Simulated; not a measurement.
# NAuGd3, PBE: a self-consistent calculation at fixed positions

Program: an electronic-structure code (development build), plane waves with its own PAW datasets. The cell is a known structure type with other elements put in, then strained and with its atoms displaced. It was generated, and needn't be a real material.

## Input

Lengths are in Å, energies in eV and positions fractional. Keys for the starting density, mixing and convergence are left out.

```yaml
crystal:
  lattice:
    - [5.039114, 0.084819, 0.012241]
    - [0.084819, 5.07544, 0.008897]
    - [0.012241, 0.008897, 4.886044]
  atoms:
    - { symbol: "N", position: [0.51781, 0.500794, 0.54046] }
    - { symbol: Au, position: [0.978511, 0.004411, 0.961387] }
    - { symbol: Gd, position: [0.98574, 0.473404, 0.509418] }
    - { symbol: Gd, position: [0.521052, 0.022348, 0.515341] }
    - { symbol: Gd, position: [0.506154, 0.488533, 0.01773] }
kpoints:
  mp_grid: { grid: [4, 4, 4], shift: [0.5, 0.0, 0.5] }
magnetization:
  spin_polarized: false
scf:
  occupations: { method: fermi_dirac, width: 0.0978 }
  lower_state_search: "off"
hamiltonian:
  pseudopotentials: { kind: paw }
  xc: pbe
basis:
  ecutwfc: 420
```

## Result

- Free energy: -41513.1326 eV per cell, -8302.6265 eV per atom (its zero depends on the PAW datasets)
- Energy extrapolated to zero smearing: -41511.9408 eV per cell
- Valence electrons: 78
- k-points at the start of the run: 32
- Spin: not polarised

Electrons near each atom are the smooth valence density's integral over a sphere (radii in Å: N 1.02, Au 1.40, Gd 1.40). The spheres may overlap, only waves up to 11 Å⁻¹ are summed, and the values aren't ionic charges.

| Atom | Electrons |
|---|---|
| N 1 | 4.78 |
| Au 2 | 17.72 |
| Gd 3 | 15.87 |
| Gd 4 | 15.86 |
| Gd 5 | 15.89 |

Long-wave Fourier components of the smooth valence density, as its integral over the cell times exp(-iG·r), in electrons:

| h k l | d, Å | Re | Im |
|---|---|---|---|
| 0 1 0 | 5.073 | -2.87 | -5.92 |
| 1 0 0 | 5.037 | -2.98 | 6.44 |
| 0 0 1 | 4.886 | -3.21 | 5.58 |
| 1 1 0 | 3.636 | 6.19 | 1.58 |
| 0 1 1 | 3.525 | 5.17 | 6.38 |
| 1 -1 0 | 3.516 | 5.11 | 1.21 |
| 1 0 1 | 3.516 | 3.96 | 2.21 |
| 0 1 -1 | 3.513 | 4.64 | -1.55 |
| 1 0 -1 | 3.499 | 5.35 | -3.92 |
| 1 1 1 | 2.925 | 37.5 | 2.66 |
| 1 1 -1 | 2.909 | 37.9 | 0.86 |
| 1 -1 1 | 2.855 | 37.0 | 1.12 |
| 1 -1 -1 | 2.853 | 38.0 | -0.48 |
| 0 2 0 | 2.537 | 38.9 | 1.21 |

This state isn't known to be the ground state.
